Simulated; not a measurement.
# Al8O23La8, PBE: a self-consistent calculation at fixed positions

Program: an electronic-structure code (development build), plane waves with its own PAW datasets. The cell is a crystal's, with a point defect. It was generated, and needn't be a real material.

## Input

Lengths are in Å, energies in eV and positions fractional. Keys for the starting density, mixing and convergence are left out.

```yaml
crystal:
  lattice:
    - [7.55785886, 0.0, 0.0]
    - [0.0, 7.55785886, 0.0]
    - [0.0, 0.0, 7.55785886]
  atoms:
    - { symbol: Al, position: [0.0, 0.0, 0.0] }
    - { symbol: Al, position: [0.0, 0.0, 0.5] }
    - { symbol: Al, position: [0.0, 0.5, 0.0] }
    - { symbol: Al, position: [0.0, 0.5, 0.5] }
    - { symbol: Al, position: [0.5, 0.0, 0.0] }
    - { symbol: Al, position: [0.5, 0.0, 0.5] }
    - { symbol: Al, position: [0.5, 0.5, 0.014851398], spin: 0.5 }
    - { symbol: Al, position: [0.5, 0.5, 0.485148602], spin: 0.5 }
    - { symbol: O, position: [0.25, 0.0, 0.0] }
    - { symbol: O, position: [0.25, 0.0, 0.5] }
    - { symbol: O, position: [0.25, 0.5, 0.0] }
    - { symbol: O, position: [0.25, 0.5, 0.5] }
    - { symbol: O, position: [0.75, 0.0, 0.0] }
    - { symbol: O, position: [0.75, 0.0, 0.5] }
    - { symbol: O, position: [0.75, 0.5, 0.0] }
    - { symbol: O, position: [0.75, 0.5, 0.5] }
    - { symbol: O, position: [0.0, 0.25, 0.0] }
    - { symbol: O, position: [0.0, 0.25, 0.5] }
    - { symbol: O, position: [0.0, 0.75, 0.0] }
    - { symbol: O, position: [0.0, 0.75, 0.5] }
    - { symbol: O, position: [0.5, 0.25, 0.0] }
    - { symbol: O, position: [0.5, 0.25, 0.5] }
    - { symbol: O, position: [0.5, 0.75, 0.0] }
    - { symbol: O, position: [0.5, 0.75, 0.5] }
    - { symbol: O, position: [0.0, 0.0, 0.25] }
    - { symbol: O, position: [0.0, 0.0, 0.75] }
    - { symbol: O, position: [0.0, 0.5, 0.25] }
    - { symbol: O, position: [0.0, 0.5, 0.75] }
    - { symbol: O, position: [0.5, 0.0, 0.25] }
    - { symbol: O, position: [0.5, 0.0, 0.75] }
    - { symbol: O, position: [0.5, 0.5, 0.25] }
    - { symbol: La, position: [0.25, 0.25, 0.25] }
    - { symbol: La, position: [0.25, 0.25, 0.75] }
    - { symbol: La, position: [0.25, 0.75, 0.25] }
    - { symbol: La, position: [0.25, 0.75, 0.75] }
    - { symbol: La, position: [0.75, 0.25, 0.25] }
    - { symbol: La, position: [0.75, 0.25, 0.75] }
    - { symbol: La, position: [0.75, 0.75, 0.25] }
    - { symbol: La, position: [0.75, 0.75, 0.75] }
kpoints:
  mp_grid: { grid: [3, 3, 3], shift: [0.5, 0.5, 0.5] }
magnetization:
  spin_polarized: true
scf:
  occupations: { method: gaussian, width: 0.0996 }
hamiltonian:
  pseudopotentials: { kind: paw }
  xc: pbe
basis:
  ecutwfc: 420
total_charge: 1
```

## Result

- Free energy: -67433.2939 eV per cell, -1729.0588 eV per atom (its zero depends on the PAW datasets)
- Energy extrapolated to zero smearing: -67433.2939 eV per cell
- Valence electrons: 249
- k-points at the start of the run: 6
- Spin: collinear

Electrons near each atom are the smooth valence density's integral over a sphere (radii in Å: Al 1.40, O 0.95, La 1.40). The spheres may overlap, only waves up to 11 Å⁻¹ are summed, and the values aren't ionic charges. The spin moments are the program's own, from other spheres that don't overlap.

| Atom | Electrons | Spin moment, μB |
|---|---|---|
| Al 1 | 4.10 | 0.00 |
| Al 2 | 4.10 | 0.00 |
| Al 3 | 4.10 | 0.00 |
| Al 4 | 4.10 | 0.00 |
| Al 5 | 4.10 | 0.00 |
| Al 6 | 4.10 | 0.00 |
| Al 7 | 3.96 | 0.01 |
| Al 8 | 3.96 | 0.01 |
| O 9 | 5.80 | 0.00 |
| O 10 | 5.80 | 0.00 |
| O 11 | 5.79 | 0.02 |
| O 12 | 5.79 | 0.02 |
| O 13 | 5.80 | 0.00 |
| O 14 | 5.80 | 0.00 |
| O 15 | 5.79 | 0.02 |
| O 16 | 5.79 | 0.02 |
| O 17 | 5.80 | 0.00 |
| O 18 | 5.80 | 0.00 |
| O 19 | 5.80 | 0.00 |
| O 20 | 5.80 | 0.00 |
| O 21 | 5.79 | 0.02 |
| O 22 | 5.79 | 0.02 |
| O 23 | 5.79 | 0.02 |
| O 24 | 5.79 | 0.02 |
| O 25 | 5.80 | 0.00 |
| O 26 | 5.80 | 0.01 |
| O 27 | 5.80 | 0.01 |
| O 28 | 5.80 | 0.00 |
| O 29 | 5.80 | 0.01 |
| O 30 | 5.80 | 0.00 |
| O 31 | 5.89 | 0.00 |
| La 32 | 8.17 | 0.00 |
| La 33 | 8.17 | 0.03 |
| La 34 | 8.17 | 0.00 |
| La 35 | 8.17 | 0.03 |
| La 36 | 8.17 | 0.00 |
| La 37 | 8.17 | 0.03 |
| La 38 | 8.17 | 0.00 |
| La 39 | 8.17 | 0.03 |

Long-wave Fourier components of the smooth valence density, as its integral over the cell times exp(-iG·r), in electrons:

| h k l | d, Å | Re | Im |
|---|---|---|---|
| 0 0 1 | 7.558 | 0.00 | -6.22 |
| 0 1 0 | 7.558 | 5.91 | 0.00 |
| 1 0 0 | 7.558 | 5.91 | 0.00 |
| 0 1 1 | 5.344 | 0.00 | 5.88 |
| 0 1 -1 | 5.344 | 0.00 | -5.88 |
| 1 0 1 | 5.344 | 0.00 | 5.88 |
| 1 0 -1 | 5.344 | 0.00 | -5.88 |
| 1 1 0 | 5.344 | -5.61 | 0.00 |
| 1 -1 0 | 5.344 | -5.61 | 0.00 |
| 1 1 1 | 4.364 | 0.00 | -5.60 |
| 1 1 -1 | 4.364 | 0.00 | 5.60 |
| 1 -1 1 | 4.364 | 0.00 | -5.60 |
| 1 -1 -1 | 4.364 | 0.00 | 5.60 |
| 0 0 2 | 3.779 | 8.97 | 0.00 |

This state isn't known to be the ground state.
